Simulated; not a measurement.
# Cl3KMn, LC-ωPBE: a self-consistent calculation at fixed positions

Program: an electronic-structure code (development build), plane waves with its own PAW datasets. The cell is a known structure type with other elements put in, at an estimated volume. It was generated, and needn't be a real material.

## Input

Lengths are in Å, energies in eV and positions fractional. Keys for the starting density, mixing and convergence are left out.

```yaml
crystal:
  lattice:
    - [4.807079, 0.0, 0.0]
    - [0.0, 4.807079, 0.0]
    - [0.0, 0.0, 4.807079]
  atoms:
    - { symbol: Cl, position: [0.5, 0.0, 0.0] }
    - { symbol: Cl, position: [0.0, 0.5, 0.0] }
    - { symbol: Cl, position: [0.0, 0.0, 0.5] }
    - { symbol: K, position: [0.5, 0.5, 0.5] }
    - { symbol: Mn, position: [0.0, 0.0, 0.0], spin: 4.5 }
kpoints:
  mp_grid: { grid: [4, 4, 4], shift: [0, 0, 0] }
magnetization:
  spin_polarized: true
scf:
  occupations: { method: fermi_dirac }
hamiltonian:
  pseudopotentials: { kind: paw }
  xc: lc_wpbe
basis:
  ecutwfc: 420
```

## Result

- Free energy: -8690.9098 eV per cell, -1738.1820 eV per atom (its zero depends on the PAW datasets)
- Energy extrapolated to zero smearing: -8690.9098 eV per cell
- Valence electrons: 45
- k-points at the start of the run: 10
- Spin: collinear
- Total spin moment of the cell: about 5.0 μB

Electrons near each atom are the smooth valence density's integral over a sphere (radii in Å: Cl 1.28, K 1.40, Mn 1.40). The spheres may overlap, only waves up to 11 Å⁻¹ are summed, and the values aren't ionic charges. The spin moments are the program's own, from other spheres that don't overlap.

| Atom | Electrons | Spin moment, μB |
|---|---|---|
| Cl 1 | 6.36 | 0.06 |
| Cl 2 | 6.36 | 0.06 |
| Cl 3 | 6.36 | 0.06 |
| K 4 | 7.79 | 0.00 |
| Mn 5 | 14.16 | 4.40 |

Long-wave Fourier components of the smooth valence density, as its integral over the cell times exp(-iG·r), in electrons:

| h k l | d, Å | Re | Im |
|---|---|---|---|
| 0 0 1 | 4.807 | 11.1 | 0.00 |
| 0 1 0 | 4.807 | 11.1 | 0.00 |
| 1 0 0 | 4.807 | 11.1 | 0.00 |
| 0 1 1 | 3.399 | 12.3 | 0.00 |
| 0 1 -1 | 3.399 | 12.3 | 0.00 |
| 1 0 1 | 3.399 | 12.3 | 0.00 |
| 1 0 -1 | 3.399 | 12.3 | 0.00 |
| 1 1 0 | 3.399 | 12.3 | 0.00 |
| 1 -1 0 | 3.399 | 12.3 | 0.00 |
| 1 1 1 | 2.775 | -4.32 | 0.00 |
| 1 1 -1 | 2.775 | -4.32 | 0.00 |
| 1 -1 1 | 2.775 | -4.32 | 0.00 |
| 1 -1 -1 | 2.775 | -4.32 | 0.00 |
| 0 0 2 | 2.404 | 20.0 | 0.00 |

This state isn't known to be the ground state.
